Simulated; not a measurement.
# YPd2Si, PBE: a self-consistent calculation at fixed positions

Program: an electronic-structure code (development build), plane waves with its own PAW datasets. The cell is a crystal's, with a point defect. It was generated, and needn't be a real material.

## Input

Lengths are in Å, energies in eV and positions fractional. Keys for the starting density, mixing and convergence are left out.

```yaml
crystal:
  lattice:
    - [-0.041515, 3.882898, 0.05528]
    - [4.141501, -0.041515, 0.133296]
    - [1.890975, 1.854744, -4.932556]
  atoms:
    - { symbol: "Y", position: [0.024099, 0.030623, 0.967258] }
    - { symbol: Pd, position: [0.724256, 0.27361, 0.506144], spin: 1, spin_axis: [0.9941, -0.02833, 0.10465] }
    - { symbol: Pd, position: [0.299511, 0.741875, 0.548594], spin: 1, spin_axis: [0.12359, -0.16565, 0.97841] }
    - { symbol: Si, position: [0.663595, 0.629075, 0.751179] }
kpoints:
  mp_grid: { grid: [5, 5, 4], shift: [0.0, 0.0, 0.5] }
magnetization:
  noncollinear: true
  spin_orbit: false
scf:
  occupations: { method: cold, width: 0.2007 }
hamiltonian:
  pseudopotentials: { kind: paw }
  xc: pbe
basis:
  ecutwfc: 420
```

## Result

- Free energy: -18431.5236 eV per cell, -4607.8809 eV per atom (its zero depends on the PAW datasets)
- Energy extrapolated to zero smearing: -18431.5217 eV per cell
- Valence electrons: 51
- k-points at the start of the run: 50
- Spin: spinor wavefunctions, with every site's spin moment under 0.01 μB

Electrons near each atom are the smooth valence density's integral over a sphere (radii in Å: Y 1.40, Pd 1.40, Si 1.40). The spheres may overlap, only waves up to 11 Å⁻¹ are summed, and the values aren't ionic charges.

| Atom | Electrons |
|---|---|
| Y 1 | 8.84 |
| Pd 2 | 17.47 |
| Pd 3 | 17.75 |
| Si 4 | 4.31 |

Long-wave Fourier components of the smooth valence density, as the integral over the cell of the density times exp(-iG·r), in electrons:

| h k l | d, Å | Re | Im |
|---|---|---|---|
| 0 0 1 | 5.018 | -22.0 | 9.47 |
| 0 1 0 | 3.912 | 2.50 | 0.18 |
| 0 1 1 | 3.739 | 4.28 | -0.82 |
| 1 0 0 | 3.655 | -0.86 | 0.95 |
| 1 0 1 | 3.586 | 14.1 | -2.74 |
| 1 -1 0 | 2.861 | -15.2 | 0.56 |
| 1 1 1 | 2.799 | -14.6 | 5.32 |
| 0 1 -1 | 2.686 | 9.59 | -0.65 |
| 1 0 -1 | 2.570 | 6.63 | -1.02 |
| 0 1 2 | 2.522 | 7.49 | -0.73 |
| 1 1 0 | 2.514 | 23.2 | -4.27 |
| 1 -1 1 | 2.511 | 21.4 | -2.08 |
| 0 0 2 | 2.509 | 21.0 | -4.82 |
| 1 0 2 | 2.499 | -4.36 | 4.65 |

This state isn't known to be the ground state.
